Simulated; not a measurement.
# MnTiO3, PBE with spin-orbit coupling: a self-consistent calculation at fixed positions

Program: an electronic-structure code (development build), plane waves with its own PAW datasets. The cell is a known structure type with other elements put in, at an estimated volume. It was generated, and needn't be a real material.

## Input

Lengths are in Å, energies in eV and positions fractional. Keys for the starting density, mixing and convergence are left out.

```yaml
crystal:
  lattice:
    - [3.62561037, 0.0, 0.0]
    - [0.0, 3.62561037, 0.0]
    - [0.0, 0.0, 3.62561037]
  atoms:
    - { symbol: Mn, position: [0.0, 0.0, 0.0], spin: 4.5, spin_axis: [1.0, 0.0, 0.0] }
    - { symbol: Ti, position: [0.5, 0.5, 0.5], spin: 1, spin_axis: [1.0, 0.0, 0.0] }
    - { symbol: O, position: [0.0, 0.5, 0.5] }
    - { symbol: O, position: [0.5, 0.0, 0.5] }
    - { symbol: O, position: [0.5, 0.5, 0.0] }
kpoints:
  mp_grid: { grid: [5, 5, 5], shift: [0.5, 0.5, 0.5] }
magnetization:
  noncollinear: true
  spin_orbit: true
scf:
  occupations: { method: cold, width: 0.2079 }
hamiltonian:
  pseudopotentials: { kind: paw_fr }
  xc: pbe
basis:
  ecutwfc: 420
```

## Result

- Free energy: -8102.6098 eV per cell, -1620.5220 eV per atom (its zero depends on the PAW datasets)
- Energy extrapolated to zero smearing: -8102.6098 eV per cell
- Valence electrons: 45
- k-points at the start of the run: 18
- Spin: spinor wavefunctions
- Total spin moment of the cell: about (5.0, 0.0, 0.0) μB

Electrons near each atom are the smooth valence density's integral over a sphere (radii in Å: Mn 1.40, Ti 1.40, O 0.95). The spheres may overlap, only waves up to 11 Å⁻¹ are summed, and the values aren't ionic charges. The spin moments are the program's own, under a smooth weight round each atom that overlaps its neighbours', so an atom can show some of a neighbour's spin and they needn't add up to the total.

| Atom | Electrons | Spin moment (x, y, z), μB |
|---|---|---|
| Mn 1 | 13.63 | 4.25, 0.00, 0.00 |
| Ti 2 | 13.82 | 0.04, 0.00, 0.00 |
| O 3 | 5.87 | 0.15, 0.00, 0.00 |
| O 4 | 5.87 | 0.15, 0.00, 0.00 |
| O 5 | 5.87 | 0.15, 0.00, 0.00 |

Long-wave Fourier components of the smooth valence density, as the integral over the cell of the density times exp(-iG·r), in electrons:

| h k l | d, Å | Re | Im |
|---|---|---|---|
| 0 0 1 | 3.626 | -1.92 | 0.00 |
| 0 1 0 | 3.626 | -1.92 | 0.00 |
| 1 0 0 | 3.626 | -1.92 | 0.00 |
| 0 1 1 | 2.564 | 11.6 | 0.00 |
| 0 1 -1 | 2.564 | 11.6 | 0.00 |
| 1 0 1 | 2.564 | 11.6 | 0.00 |
| 1 0 -1 | 2.564 | 11.6 | 0.00 |
| 1 1 0 | 2.564 | 11.6 | 0.00 |
| 1 -1 0 | 2.564 | 11.6 | 0.00 |
| 1 1 1 | 2.093 | 12.6 | 0.00 |
| 1 1 -1 | 2.093 | 12.6 | 0.00 |
| 1 -1 1 | 2.093 | 12.6 | 0.00 |
| 1 -1 -1 | 2.093 | 12.6 | 0.00 |
| 0 0 2 | 1.813 | 19.0 | 0.00 |

This state isn't known to be the ground state.
